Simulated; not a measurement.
# Rb2MoCrF6, PBE: a self-consistent calculation at fixed positions

Program: an electronic-structure code (development build), plane waves with its own PAW datasets. The cell is a known structure type with other elements put in, at an estimated volume. It was generated, and needn't be a real material.

## Input

Lengths are in Å, energies in eV and positions fractional. Keys for the starting density, mixing and convergence are left out.

```yaml
crystal:
  lattice:
    - [0.0, 4.198851, 4.198851]
    - [4.198851, 0.0, 4.198851]
    - [4.198851, 4.198851, 0.0]
  atoms:
    - { symbol: Rb, position: [0.25, 0.25, 0.25] }
    - { symbol: Rb, position: [0.75, 0.75, 0.75] }
    - { symbol: Mo, position: [0.5, 0.5, 0.5] }
    - { symbol: Cr, position: [0.0, 0.0, 0.0] }
    - { symbol: F, position: [0.77, 0.23, 0.23] }
    - { symbol: F, position: [0.23, 0.77, 0.23] }
    - { symbol: F, position: [0.23, 0.77, 0.77] }
    - { symbol: F, position: [0.77, 0.23, 0.77] }
    - { symbol: F, position: [0.23, 0.23, 0.77] }
    - { symbol: F, position: [0.77, 0.77, 0.23] }
kpoints:
  mp_grid: { grid: [4, 4, 4], shift: [0.0, 0.0, 0.0] }
magnetization:
  spin_polarized: false
scf:
  occupations: { method: fermi_dirac }
  lower_state_search: "off"
hamiltonian:
  pseudopotentials: { kind: paw }
  xc: pbe
basis:
  ecutwfc: 420
```

## Result

- Free energy: -19720.9885 eV per cell, -1972.0989 eV per atom (its zero depends on the PAW datasets)
- Energy extrapolated to zero smearing: -19720.8012 eV per cell
- Valence electrons: 88
- k-points at the start of the run: 8
- Spin: not polarised

Electrons near each atom are the smooth valence density's integral over a sphere (radii in Å: Rb 1.40, Mo 1.40, Cr 1.40, F 0.96). The spheres may overlap, only waves up to 11 Å⁻¹ are summed, and the values aren't ionic charges.

| Atom | Electrons |
|---|---|
| Rb 1 | 7.48 |
| Rb 2 | 7.48 |
| Mo 3 | 12.38 |
| Cr 4 | 14.30 |
| F 5 | 6.73 |
| F 6 | 6.73 |
| F 7 | 6.73 |
| F 8 | 6.73 |
| F 9 | 6.73 |
| F 10 | 6.73 |

Long-wave Fourier components of the smooth valence density, as its integral over the cell times exp(-iG·r), in electrons:

| h k l | d, Å | Re | Im |
|---|---|---|---|
| 0 0 1 | 4.848 | 5.63 | 0.00 |
| 0 1 0 | 4.848 | 5.63 | 0.00 |
| 1 0 0 | 4.848 | 5.63 | 0.00 |
| 1 1 1 | 4.848 | 5.63 | 0.00 |
| 0 1 1 | 4.199 | 22.3 | 0.00 |
| 1 0 1 | 4.199 | 22.3 | 0.00 |
| 1 1 0 | 4.199 | 22.3 | 0.00 |
| 0 1 -1 | 2.969 | 15.0 | 0.00 |
| 1 0 -1 | 2.969 | 15.0 | 0.00 |
| 1 1 2 | 2.969 | 15.0 | 0.00 |
| 1 2 1 | 2.969 | 15.0 | 0.00 |
| 1 -1 0 | 2.969 | 15.0 | 0.00 |
| 2 1 1 | 2.969 | 15.0 | 0.00 |
| 0 1 2 | 2.532 | 0.72 | 0.00 |

This state isn't known to be the ground state.
